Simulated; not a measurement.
# CeCa7F16, r2SCAN: a self-consistent calculation at fixed positions

Program: an electronic-structure code (development build), plane waves with its own PAW datasets. The cell is a crystal's, with a point defect. It was generated, and needn't be a real material.

## Input

Lengths are in Å, energies in eV and positions fractional. Keys for the starting density, mixing and convergence are left out.

```yaml
crystal:
  lattice:
    - [0.0, 5.50158168, 5.50158168]
    - [5.50158168, 0.0, 5.50158168]
    - [5.50158168, 5.50158168, 0.0]
  atoms:
    - { symbol: Ce, position: [0.0, 0.0, 0.0], spin: 1.0 }
    - { symbol: Ca, position: [0.0, 0.0, 0.5] }
    - { symbol: Ca, position: [0.0, 0.5, 0.0] }
    - { symbol: Ca, position: [0.0, 0.5, 0.5] }
    - { symbol: Ca, position: [0.5, 0.0, 0.0] }
    - { symbol: Ca, position: [0.5, 0.0, 0.5] }
    - { symbol: Ca, position: [0.5, 0.5, 0.0] }
    - { symbol: Ca, position: [0.5, 0.5, 0.5] }
    - { symbol: F, position: [0.125, 0.125, 0.125] }
    - { symbol: F, position: [0.125, 0.125, 0.625] }
    - { symbol: F, position: [0.125, 0.625, 0.125] }
    - { symbol: F, position: [0.125, 0.625, 0.625] }
    - { symbol: F, position: [0.625, 0.125, 0.125] }
    - { symbol: F, position: [0.625, 0.125, 0.625] }
    - { symbol: F, position: [0.625, 0.625, 0.125] }
    - { symbol: F, position: [0.625, 0.625, 0.625] }
    - { symbol: F, position: [0.375, 0.375, 0.375] }
    - { symbol: F, position: [0.375, 0.375, 0.875] }
    - { symbol: F, position: [0.375, 0.875, 0.375] }
    - { symbol: F, position: [0.375, 0.875, 0.875] }
    - { symbol: F, position: [0.875, 0.375, 0.375] }
    - { symbol: F, position: [0.875, 0.375, 0.875] }
    - { symbol: F, position: [0.875, 0.875, 0.375] }
    - { symbol: F, position: [0.875, 0.875, 0.875] }
kpoints:
  mp_grid: { grid: [3, 3, 3], shift: [0.0, 0.0, 0.0] }
magnetization:
  spin_polarized: true
scf:
  occupations: { method: fermi_dirac, width: 0.0367 }
hamiltonian:
  pseudopotentials: { kind: paw }
  xc: r2scan
basis:
  ecutwfc: 500
total_charge: 1
```

## Result

- Free energy: -32361.3475 eV per cell, -1348.3895 eV per atom (its zero depends on the PAW datasets)
- Energy extrapolated to zero smearing: -32361.3475 eV per cell
- Valence electrons: 193
- k-points at the start of the run: 14 (the crystal's symmetry wasn't imposed)
- Spin: collinear
- Total spin moment of the cell: about 1.0 μB

Electrons near each atom are the smooth valence density's integral over a sphere (radii in Å: Ce 1.40, Ca 1.40, F 0.96). The spheres may overlap, only waves up to 11 Å⁻¹ are summed, and the values aren't ionic charges. The spin moments are the program's own, from other spheres that don't overlap.

| Atom | Electrons | Spin moment, μB |
|---|---|---|
| Ce 1 | 9.28 | 0.95 |
| Ca 2 | 8.44 | 0.00 |
| Ca 3 | 8.44 | 0.00 |
| Ca 4 | 8.44 | 0.00 |
| Ca 5 | 8.44 | 0.00 |
| Ca 6 | 8.44 | 0.00 |
| Ca 7 | 8.44 | 0.00 |
| Ca 8 | 8.44 | 0.00 |
| F 9 | 6.77 | 0.00 |
| F 10 | 6.77 | 0.00 |
| F 11 | 6.77 | 0.00 |
| F 12 | 6.76 | 0.00 |
| F 13 | 6.77 | 0.00 |
| F 14 | 6.76 | 0.00 |
| F 15 | 6.76 | 0.00 |
| F 16 | 6.76 | 0.00 |
| F 17 | 6.76 | 0.00 |
| F 18 | 6.76 | 0.00 |
| F 19 | 6.76 | 0.00 |
| F 20 | 6.77 | 0.00 |
| F 21 | 6.76 | 0.00 |
| F 22 | 6.77 | 0.00 |
| F 23 | 6.77 | 0.00 |
| F 24 | 6.77 | 0.00 |

Long-wave Fourier components of the smooth valence density, as its integral over the cell times exp(-iG·r), in electrons:

| h k l | d, Å | Re | Im |
|---|---|---|---|
| 0 0 1 | 6.353 | 0.73 | 0.00 |
| 0 1 0 | 6.353 | 0.73 | 0.00 |
| 1 0 0 | 6.353 | 0.73 | 0.00 |
| 1 1 1 | 6.353 | 0.73 | 0.00 |
| 0 1 1 | 5.502 | 0.58 | 0.00 |
| 1 0 1 | 5.502 | 0.58 | 0.00 |
| 1 1 0 | 5.502 | 0.58 | 0.00 |
| 1 2 1 | 3.890 | -0.23 | 0.00 |
| 2 1 1 | 3.890 | -0.23 | 0.00 |
| 0 1 -1 | 3.890 | -0.23 | 0.00 |
| 1 0 -1 | 3.890 | -0.23 | 0.00 |
| 1 1 2 | 3.890 | -0.23 | 0.00 |
| 1 -1 0 | 3.890 | -0.23 | 0.00 |
| 0 1 2 | 3.318 | -0.61 | 0.00 |

This state isn't known to be the ground state. An open f shell has many self-consistent states, and a run often ends in a higher one.
